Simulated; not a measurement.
# As4Ta4Zr4, r2SCAN: a self-consistent calculation at fixed positions

Program: an electronic-structure code (development build), plane waves with its own PAW datasets. The cell is a known structure type with other elements put in, then strained and with its atoms displaced. It was generated, and needn't be a real material.

## Input

Lengths are in Å, energies in eV and positions fractional. Keys for the starting density, mixing and convergence are left out.

```yaml
crystal:
  lattice:
    - [7.336241, -0.07667, -0.158478]
    - [-0.039755, 3.506502, 0.094677]
    - [-0.191869, 0.221061, 8.69394]
  atoms:
    - { symbol: As, position: [0.25841, 0.305644, 0.629729] }
    - { symbol: As, position: [0.212812, 0.741272, 0.138257] }
    - { symbol: As, position: [0.777383, 0.27936, 0.875763] }
    - { symbol: As, position: [0.740794, 0.77023, 0.361998] }
    - { symbol: Ta, position: [0.127989, 0.277966, 0.94583] }
    - { symbol: Ta, position: [0.356321, 0.745902, 0.431352] }
    - { symbol: Ta, position: [0.652992, 0.232521, 0.553608] }
    - { symbol: Ta, position: [0.861912, 0.800614, 0.050268] }
    - { symbol: Zr, position: [0.046058, 0.247746, 0.33824] }
    - { symbol: Zr, position: [0.486594, 0.740398, 0.834924] }
    - { symbol: Zr, position: [0.54131, 0.219479, 0.166697] }
    - { symbol: Zr, position: [0.96317, 0.798584, 0.669777] }
kpoints:
  mp_grid: { grid: [3, 5, 2], shift: [0.5, 0.5, 0.5] }
magnetization:
  spin_polarized: false
scf:
  occupations: { method: gaussian, width: 0.1916 }
  lower_state_search: "off"
hamiltonian:
  pseudopotentials: { kind: paw }
  xc: r2scan
basis:
  ecutwfc: 500
```

## Result

- Free energy: -76023.5785 eV per cell, -6335.2982 eV per atom (its zero depends on the PAW datasets)
- Energy extrapolated to zero smearing: -76023.5204 eV per cell
- Valence electrons: 160
- k-points at the start of the run: 15
- Spin: not polarised

Electrons near each atom are the smooth valence density's integral over a sphere (radii in Å: As 1.40, Ta 1.40, Zr 1.40). The spheres may overlap, only waves up to 11 Å⁻¹ are summed, and the values aren't ionic charges.

| Atom | Electrons |
|---|---|
| As 1 | 14.49 |
| As 2 | 14.65 |
| As 3 | 14.83 |
| As 4 | 14.57 |
| Ta 5 | 11.42 |
| Ta 6 | 11.34 |
| Ta 7 | 11.29 |
| Ta 8 | 11.60 |
| Zr 9 | 10.09 |
| Zr 10 | 9.95 |
| Zr 11 | 9.99 |
| Zr 12 | 10.05 |

Long-wave Fourier components of the smooth valence density, as its integral over the cell times exp(-iG·r), in electrons:

| h k l | d, Å | Re | Im |
|---|---|---|---|
| 0 0 1 | 8.679 | 0.81 | -1.89 |
| 1 0 0 | 7.330 | 5.45 | 2.28 |
| 1 0 -1 | 5.722 | 12.9 | 1.97 |
| 1 0 1 | 5.485 | 8.65 | 3.05 |
| 0 0 2 | 4.339 | 7.09 | 2.14 |
| 1 0 -2 | 3.806 | 24.3 | 2.97 |
| 1 0 2 | 3.666 | -21.0 | 0.51 |
| 2 0 0 | 3.665 | -23.5 | -4.37 |
| 0 1 0 | 3.502 | -0.13 | 0.34 |
| 2 0 -1 | 3.429 | 11.6 | -3.09 |
| 2 0 1 | 3.326 | -3.69 | 0.73 |
| 0 1 1 | 3.308 | 18.4 | -5.17 |
| 0 1 -1 | 3.191 | -18.7 | 5.14 |
| 1 -1 0 | 3.185 | 0.91 | 8.52 |

This state isn't known to be the ground state.
